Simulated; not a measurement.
# V2Zr2Si2, a composed functional: a self-consistent calculation at fixed positions

Program: an electronic-structure code (development build), plane waves with its own PAW datasets. The cell is strained, with displaced atoms. It was generated, and needn't be a real material.

## Input

Lengths are in Å, energies in eV and positions fractional. Keys for the starting density, mixing and convergence are left out.

```yaml
crystal:
  lattice:
    - [3.724158, -0.05008, -0.001549]
    - [-0.05008, 3.621454, 0.0516]
    - [-0.003023, 0.100714, 7.108448]
  atoms:
    - { symbol: V, position: [0.016809, 0.028583, 0.993014] }
    - { symbol: V, position: [0.537645, 0.516688, 0.973391] }
    - { symbol: Zr, position: [0.518681, 0.000645, 0.627322] }
    - { symbol: Zr, position: [0.968646, 0.538192, 0.358873] }
    - { symbol: Si, position: [0.507895, 0.018665, 0.258893] }
    - { symbol: Si, position: [0.030544, 0.481848, 0.736446] }
kpoints:
  mp_grid: { grid: [5, 5, 3], shift: [0.0, 0.0, 0.0] }
magnetization:
  spin_polarized: false
scf:
  occupations: { method: fermi_dirac }
  lower_state_search: "off"
hamiltonian:
  pseudopotentials: { kind: paw }
  xc: { exchange: { slater: 0.62, rpw86: 0.38 }, correlation: pbe }
basis:
  ecutwfc: 420
```

## Result

- Free energy: -15191.4740 eV per cell, -2531.9123 eV per atom (its zero depends on the PAW datasets)
- Energy extrapolated to zero smearing: -15191.4150 eV per cell
- Valence electrons: 58
- k-points at the start of the run: 38
- Spin: not polarised

Electrons near each atom are the smooth valence density's integral over a sphere (radii in Å: V 1.40, Zr 1.40, Si 1.40). The spheres may overlap, only waves up to 11 Å⁻¹ are summed, and the values aren't ionic charges.

| Atom | Electrons |
|---|---|
| V 1 | 12.41 |
| V 2 | 12.41 |
| Zr 3 | 10.23 |
| Zr 4 | 10.22 |
| Si 5 | 3.74 |
| Si 6 | 3.86 |

Long-wave Fourier components of the smooth valence density, as its integral over the cell times exp(-iG·r), in electrons:

| h k l | d, Å | Re | Im |
|---|---|---|---|
| 0 0 1 | 7.106 | 9.28 | 1.90 |
| 1 0 0 | 3.723 | 0.10 | 3.34 |
| 0 1 0 | 3.619 | 0.11 | 0.58 |
| 0 0 2 | 3.553 | 13.3 | 3.69 |
| 1 0 -1 | 3.298 | 0.26 | 7.79 |
| 1 0 1 | 3.298 | 1.26 | -8.19 |
| 0 1 1 | 3.263 | 0.67 | 4.14 |
| 0 1 -1 | 3.189 | -1.61 | -7.30 |
| 1 -1 0 | 2.631 | 4.04 | -1.77 |
| 0 1 2 | 2.572 | -0.17 | -11.6 |
| 1 0 -2 | 2.571 | 0.65 | -6.74 |
| 1 0 2 | 2.570 | -1.16 | 8.19 |
| 1 1 0 | 2.561 | 3.14 | -3.57 |
| 0 1 -2 | 2.500 | 2.25 | 9.82 |

This state isn't known to be the ground state.
